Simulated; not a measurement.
# TiCl3Rb, PBEsol +U: a self-consistent calculation at fixed positions

Program: an electronic-structure code (development build), plane waves with its own PAW datasets. The cell is a known structure type with other elements put in, at an estimated volume. It was generated, and needn't be a real material.

## Input

Lengths are in Å, energies in eV and positions fractional. Keys for the starting density, mixing and convergence are left out.

```yaml
crystal:
  lattice:
    - [5.14799743, 0.0, 0.0]
    - [0.0, 5.14799743, 0.0]
    - [0.0, 0.0, 5.14799743]
  atoms:
    - { symbol: Ti, position: [0.0, 0.0, 0.0], spin: 2.0 }
    - { symbol: Cl, position: [0.5, 0.0, 0.0] }
    - { symbol: Cl, position: [0.0, 0.5, 0.0] }
    - { symbol: Cl, position: [0.0, 0.0, 0.5] }
    - { symbol: Rb, position: [0.5, 0.5, 0.5] }
kpoints:
  mp_grid: { grid: [4, 4, 4], shift: [0.5, 0.5, 0.5] }
magnetization:
  spin_polarized: true
scf:
  occupations: { method: fermi_dirac }
hamiltonian:
  pseudopotentials: { kind: paw }
  xc: pbesol
  hubbard:
    projectors: all-electron-ortho-atomic
    sites: [{ species: Ti, l: d, u_eff: 6.2 }]
basis:
  ecutwfc: 420
```

## Result

- Free energy: -8879.1171 eV per cell, -1775.8234 eV per atom (its zero depends on the PAW datasets)
- Energy extrapolated to zero smearing: -8879.1171 eV per cell
- Valence electrons: 42
- k-points at the start of the run: 32 (the crystal's symmetry wasn't imposed)
- Spin: collinear
- Total spin moment of the cell: about 2.0 μB

Electrons near each atom are the smooth valence density's integral over a sphere (radii in Å: Ti 1.40, Cl 1.28, Rb 1.40). The spheres may overlap, only waves up to 11 Å⁻¹ are summed, and the values aren't ionic charges. The spin moments are the program's own, from other spheres that don't overlap.

| Atom | Electrons | Spin moment, μB |
|---|---|---|
| Ti 1 | 10.60 | 1.60 |
| Cl 2 | 6.26 | 0.00 |
| Cl 3 | 6.26 | 0.00 |
| Cl 4 | 6.26 | 0.00 |
| Rb 5 | 7.43 | 0.00 |

Eigenvalues of the Hubbard occupation matrices (spin up; spin down):

- Ti 1 3d: 0.04 0.10 0.10 0.99 0.99; 0.03 0.03 0.03 0.09 0.09

Long-wave Fourier components of the smooth valence density, as the integral over the cell of the density times exp(-iG·r), in electrons:

| h k l | d, Å | Re | Im |
|---|---|---|---|
| 0 0 1 | 5.148 | 8.71 | 0.00 |
| 0 1 0 | 5.148 | 8.71 | 0.00 |
| 1 0 0 | 5.148 | 8.71 | 0.00 |
| 0 1 1 | 3.640 | 8.93 | 0.00 |
| 0 1 -1 | 3.640 | 8.84 | 0.00 |
| 1 0 1 | 3.640 | 8.93 | 0.00 |
| 1 0 -1 | 3.640 | 8.84 | 0.00 |
| 1 1 0 | 3.640 | 8.93 | 0.00 |
| 1 -1 0 | 3.640 | 8.84 | 0.00 |
| 1 1 1 | 2.972 | -7.29 | 0.00 |
| 1 1 -1 | 2.972 | -7.35 | 0.00 |
| 1 -1 1 | 2.972 | -7.35 | 0.00 |
| 1 -1 -1 | 2.972 | -7.35 | 0.00 |
| 0 0 2 | 2.574 | 17.9 | 0.00 |

This state isn't known to be the ground state.
